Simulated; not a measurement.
# F8Lu2Li2, PBEsol with spin-orbit coupling: a self-consistent calculation at fixed positions

Program: an electronic-structure code (development build), plane waves with its own PAW datasets. The cell is a known structure type with other elements put in, at an estimated volume. It was generated, and needn't be a real material.

## Input

Lengths are in Å, energies in eV and positions fractional. Keys for the starting density, mixing and convergence are left out.

```yaml
crystal:
  lattice:
    - [0.0, 5.093551, 0.0]
    - [5.093551, 0.0, 0.0]
    - [2.546776, 2.546776, -5.151742]
  atoms:
    - { symbol: F, position: [0.119, 0.3324, 0.914] }
    - { symbol: F, position: [0.8324, 0.967, 0.414] }
    - { symbol: F, position: [0.467, 0.7536, 0.914] }
    - { symbol: F, position: [0.2536, 0.619, 0.414] }
    - { symbol: F, position: [0.881, 0.6676, 0.086] }
    - { symbol: F, position: [0.1676, 0.033, 0.586] }
    - { symbol: F, position: [0.533, 0.2464, 0.086] }
    - { symbol: F, position: [0.7464, 0.381, 0.586] }
    - { symbol: Lu, position: [0.875, 0.625, 0.75] }
    - { symbol: Lu, position: [0.125, 0.375, 0.25] }
    - { symbol: Li, position: [0.375, 0.125, 0.75] }
    - { symbol: Li, position: [0.625, 0.875, 0.25] }
kpoints:
  mp_grid: { grid: [4, 4, 4], shift: [0.0, 0.0, 0.5] }
magnetization:
  noncollinear: true
  spin_orbit: true
scf:
  occupations: { method: gaussian, width: 0.1938 }
hamiltonian:
  pseudopotentials: { kind: paw_fr }
  xc: pbesol
basis:
  ecutwfc: 420
```

## Result

- Free energy: -36088.0107 eV per cell, -3007.3342 eV per atom (its zero depends on the PAW datasets)
- Energy extrapolated to zero smearing: -36088.0107 eV per cell
- Valence electrons: 112
- k-points at the start of the run: 12
- Spin: spinor wavefunctions, with every site's spin moment under 0.01 μB

Electrons near each atom are the smooth valence density's integral over a sphere (radii in Å: F 0.96, Lu 1.40, Li 1.40). The spheres may overlap, only waves up to 11 Å⁻¹ are summed, and the values aren't ionic charges.

| Atom | Electrons |
|---|---|
| F 1 | 6.77 |
| F 2 | 6.77 |
| F 3 | 6.77 |
| F 4 | 6.77 |
| F 5 | 6.77 |
| F 6 | 6.77 |
| F 7 | 6.77 |
| F 8 | 6.77 |
| Lu 9 | 23.20 |
| Lu 10 | 23.20 |
| Li 11 | 3.63 |
| Li 12 | 3.63 |

Long-wave Fourier components of the smooth valence density, as its integral over the cell times exp(-iG·r), in electrons:

| h k l | d, Å | Re | Im |
|---|---|---|---|
| 0 1 0 | 4.566 | -28.8 | 0.00 |
| 0 1 1 | 4.566 | -28.8 | 0.00 |
| 1 0 0 | 4.566 | 28.8 | 0.00 |
| 1 0 1 | 4.566 | -28.8 | 0.00 |
| 1 1 0 | 2.952 | -35.3 | 0.00 |
| 1 1 2 | 2.952 | 35.3 | 0.00 |
| 1 -1 1 | 2.952 | 35.3 | 0.00 |
| 1 -1 -1 | 2.952 | -35.3 | 0.00 |
| 0 1 -1 | 2.848 | 10.3 | 0.00 |
| 1 0 2 | 2.848 | -10.3 | 0.00 |
| 0 1 2 | 2.848 | 10.3 | 0.00 |
| 1 0 -1 | 2.848 | 10.3 | 0.00 |
| 0 0 2 | 2.576 | -15.8 | 0.00 |
| 0 2 1 | 2.547 | 5.44 | 0.00 |

This state isn't known to be the ground state.
